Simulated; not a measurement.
# O8Al4Ca2, PBE: a self-consistent calculation at fixed positions

Program: an electronic-structure code (development build), plane waves with its own PAW datasets. The cell matches entry 1528679 of the Crystallography Open Database, at 1.001 times its volume per atom.

## Input

Lengths are in Å, energies in eV and positions fractional. Keys for the starting density, mixing and convergence are left out.

```yaml
crystal:
  lattice:
    - [5.557377, 0.0, 0.0]
    - [0.0, 3.763633, 0.0]
    - [-1.390184, 0.0, 6.919485]
  atoms:
    - { symbol: O, position: [0.6377, 0.25, 0.0746] }
    - { symbol: O, position: [0.3623, 0.75, 0.9254] }
    - { symbol: O, position: [0.1361, 0.25, 0.0713] }
    - { symbol: O, position: [0.8639, 0.75, 0.9287] }
    - { symbol: Al, position: [0.3434, 0.25, 0.8882] }
    - { symbol: Al, position: [0.6566, 0.75, 0.1118] }
    - { symbol: Ca, position: [0.7309, 0.25, 0.4273] }
    - { symbol: Ca, position: [0.2691, 0.75, 0.5727] }
    - { symbol: O, position: [0.5472, 0.25, 0.6968] }
    - { symbol: O, position: [0.4528, 0.75, 0.3032] }
    - { symbol: O, position: [0.0612, 0.25, 0.6934] }
    - { symbol: O, position: [0.9388, 0.75, 0.3066] }
    - { symbol: Al, position: [0.8454, 0.25, 0.871] }
    - { symbol: Al, position: [0.1546, 0.75, 0.129] }
kpoints:
  mp_grid: { grid: [4, 5, 3], shift: [0.5, 0.0, 0.0] }
magnetization:
  spin_polarized: false
scf:
  occupations: { method: fermi_dirac }
  lower_state_search: "off"
hamiltonian:
  pseudopotentials: { kind: paw }
  xc: pbe
basis:
  ecutwfc: 420
```

## Result

- Free energy: -10345.5919 eV per cell, -738.9708 eV per atom (its zero depends on the PAW datasets)
- Energy extrapolated to zero smearing: -10345.5919 eV per cell
- Valence electrons: 80
- k-points at the start of the run: 18
- Spin: not polarised

Electrons near each atom are the smooth valence density's integral over a sphere (radii in Å: O 0.95, Al 1.40, Ca 1.40). The spheres may overlap, only waves up to 11 Å⁻¹ are summed, and the values aren't ionic charges.

| Atom | Electrons |
|---|---|
| O 1 | 5.92 |
| O 2 | 5.92 |
| O 3 | 5.91 |
| O 4 | 5.91 |
| Al 5 | 4.15 |
| Al 6 | 4.15 |
| Ca 7 | 8.63 |
| Ca 8 | 8.63 |
| O 9 | 5.80 |
| O 10 | 5.80 |
| O 11 | 5.81 |
| O 12 | 5.81 |
| Al 13 | 3.80 |
| Al 14 | 3.80 |

Long-wave Fourier components of the smooth valence density, as the integral over the cell of the density times exp(-iG·r), in electrons:

| h k l | d, Å | Re | Im |
|---|---|---|---|
| 0 0 1 | 6.920 | 3.53 | 0.00 |
| 1 0 0 | 5.449 | -2.11 | 0.00 |
| 1 0 -1 | 4.761 | -5.89 | 0.00 |
| 1 0 1 | 3.922 | 8.32 | 0.00 |
| 0 0 2 | 3.460 | 4.48 | 0.00 |
| 0 1 1 | 3.306 | 6.11 | 0.00 |
| 0 1 -1 | 3.306 | -6.11 | 0.00 |
| 1 0 -2 | 3.222 | 9.55 | 0.00 |
| 1 1 0 | 3.097 | 10.8 | 0.00 |
| 1 -1 0 | 3.097 | -10.8 | 0.00 |
| 1 1 -1 | 2.952 | -10.2 | 0.00 |
| 1 -1 -1 | 2.952 | 10.2 | 0.00 |
| 2 0 -1 | 2.724 | 1.07 | 0.00 |
| 2 0 0 | 2.724 | 0.28 | 0.00 |

This state isn't known to be the ground state.
